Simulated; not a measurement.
# I5Cs2Te, a composed functional: a self-consistent calculation at fixed positions

Program: an electronic-structure code (development build), plane waves with its own PAW datasets. The cell is a crystal's, with a point defect. It was generated, and needn't be a real material.

## Input

Lengths are in Å, energies in eV and positions fractional. Keys for the starting density, mixing and convergence are left out.

```yaml
crystal:
  lattice:
    - [-0.020605, 5.978801, 5.860266]
    - [5.834999, 0.019406, 5.820255]
    - [5.796985, 5.900776, 0.05742]
  atoms:
    - { symbol: I, position: [0.785346, 0.256327, 0.215549] }
    - { symbol: I, position: [0.238835, 0.766545, 0.245943] }
    - { symbol: I, position: [0.246948, 0.719448, 0.757172] }
    - { symbol: I, position: [0.795522, 0.228552, 0.745507] }
    - { symbol: I, position: [0.243325, 0.240022, 0.731989] }
    - { symbol: Cs, position: [0.222252, 0.271918, 0.248757] }
    - { symbol: Cs, position: [0.774862, 0.726489, 0.735365] }
    - { symbol: Te, position: [0.991697, 0.977292, 0.030559] }
kpoints:
  mp_grid: { grid: [3, 3, 3], shift: [0.0, 0.0, 0.0] }
magnetization:
  spin_polarized: false
scf:
  occupations: { method: fermi_dirac, width: 0.0775 }
  lower_state_search: "off"
hamiltonian:
  pseudopotentials: { kind: paw }
  xc: { exchange: r2scan, correlation: pbe }
basis:
  ecutwfc: 500
```

## Result

- Free energy: -56010.1662 eV per cell, -7001.2708 eV per atom (its zero depends on the PAW datasets)
- Energy extrapolated to zero smearing: -56010.1280 eV per cell
- Valence electrons: 119
- k-points at the start of the run: 14
- Spin: not polarised

Electrons near each atom are the smooth valence density's integral over a sphere (radii in Å: I 1.40, Cs 1.40, Te 1.40). The spheres may overlap, only waves up to 11 Å⁻¹ are summed, and the values aren't ionic charges.

| Atom | Electrons |
|---|---|
| I 1 | 15.13 |
| I 2 | 15.13 |
| I 3 | 15.09 |
| I 4 | 15.13 |
| I 5 | 15.09 |
| Cs 6 | 6.69 |
| Cs 7 | 6.69 |
| Te 8 | 13.95 |

Long-wave Fourier components of the smooth valence density, as its integral over the cell times exp(-iG·r), in electrons:

| h k l | d, Å | Re | Im |
|---|---|---|---|
| 1 0 0 | 6.814 | 25.9 | -15.6 |
| 1 1 1 | 6.782 | 16.1 | -15.0 |
| 0 1 0 | 6.753 | 12.9 | -13.5 |
| 0 0 1 | 6.695 | 15.3 | 13.0 |
| 1 0 1 | 5.929 | 15.6 | 1.50 |
| 0 1 1 | 5.826 | 15.3 | -2.27 |
| 1 1 0 | 5.811 | 43.2 | -2.44 |
| 2 1 1 | 4.185 | 9.22 | 1.37 |
| 1 -1 0 | 4.177 | -15.7 | 6.23 |
| 1 1 2 | 4.135 | -17.5 | 0.31 |
| 1 2 1 | 4.121 | 9.31 | -5.76 |
| 0 1 -1 | 4.116 | 7.03 | 4.14 |
| 1 0 -1 | 4.108 | 8.42 | 4.57 |
| 2 0 1 | 3.588 | 5.14 | -11.2 |

This state isn't known to be the ground state.
